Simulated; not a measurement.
# Mn2Cl6Cs2, PBE: a self-consistent calculation at fixed positions

Program: an electronic-structure code (development build), plane waves with its own PAW datasets. The cell is a known structure type with other elements put in, at an estimated volume. It was generated, and needn't be a real material.

## Input

Lengths are in Å, energies in eV and positions fractional. Keys for the starting density, mixing and convergence are left out.

```yaml
crystal:
  lattice:
    - [0.0, 5.23703588, 5.23703588]
    - [5.23703588, 0.0, 5.23703588]
    - [5.23703588, 5.23703588, 0.0]
  atoms:
    - { symbol: Mn, position: [0.0, 0.0, 0.0], spin: 5.0 }
    - { symbol: Mn, position: [0.5, 0.5, 0.5], spin: -5.0 }
    - { symbol: Cl, position: [0.75, 0.25, 0.25] }
    - { symbol: Cl, position: [0.25, 0.75, 0.75] }
    - { symbol: Cl, position: [0.25, 0.75, 0.25] }
    - { symbol: Cl, position: [0.75, 0.25, 0.75] }
    - { symbol: Cl, position: [0.25, 0.25, 0.75] }
    - { symbol: Cl, position: [0.75, 0.75, 0.25] }
    - { symbol: Cs, position: [0.25, 0.25, 0.25] }
    - { symbol: Cs, position: [0.75, 0.75, 0.75] }
kpoints:
  mp_grid: { grid: [3, 3, 3], shift: [0.0, 0.0, 0.0] }
magnetization:
  spin_polarized: true
scf:
  occupations: { method: fermi_dirac }
hamiltonian:
  pseudopotentials: { kind: paw }
  xc: pbe
basis:
  ecutwfc: 420
```

## Result

- Free energy: -25630.9734 eV per cell, -2563.0973 eV per atom (its zero depends on the PAW datasets)
- Energy extrapolated to zero smearing: -25630.9734 eV per cell
- Valence electrons: 90
- k-points at the start of the run: 4
- Spin: collinear
- Total spin moment of the cell: about 0.0 μB

Electrons near each atom are the smooth valence density's integral over a sphere (radii in Å: Mn 1.40, Cl 1.28, Cs 1.40). The spheres may overlap, only waves up to 11 Å⁻¹ are summed, and the values aren't ionic charges. The spin moments are the program's own, from other spheres that don't overlap.

| Atom | Electrons | Spin moment, μB |
|---|---|---|
| Mn 1 | 13.70 | 4.39 |
| Mn 2 | 13.70 | -4.39 |
| Cl 3 | 6.22 | 0.00 |
| Cl 4 | 6.22 | 0.00 |
| Cl 5 | 6.22 | 0.00 |
| Cl 6 | 6.22 | 0.00 |
| Cl 7 | 6.22 | 0.00 |
| Cl 8 | 6.22 | 0.00 |
| Cs 9 | 6.68 | 0.00 |
| Cs 10 | 6.68 | 0.00 |

Long-wave Fourier components of the smooth valence density, as the integral over the cell of the density times exp(-iG·r), in electrons:

| h k l | d, Å | Re | Im |
|---|---|---|---|
| 0 1 1 | 5.237 | 24.9 | 0.00 |
| 1 0 1 | 5.237 | 24.9 | 0.00 |
| 1 1 0 | 5.237 | 24.9 | 0.00 |
| 0 1 -1 | 3.703 | 22.1 | 0.00 |
| 1 0 -1 | 3.703 | 22.1 | 0.00 |
| 1 1 2 | 3.703 | 22.1 | 0.00 |
| 1 2 1 | 3.703 | 22.1 | 0.00 |
| 1 -1 0 | 3.703 | 22.1 | 0.00 |
| 2 1 1 | 3.703 | 22.1 | 0.00 |
| 0 0 2 | 3.024 | -6.85 | 0.00 |
| 0 2 0 | 3.024 | -6.85 | 0.00 |
| 2 0 0 | 3.024 | -6.85 | 0.00 |
| 2 2 2 | 3.024 | -6.85 | 0.00 |
| 0 2 2 | 2.619 | 40.1 | 0.00 |

This state isn't known to be the ground state.
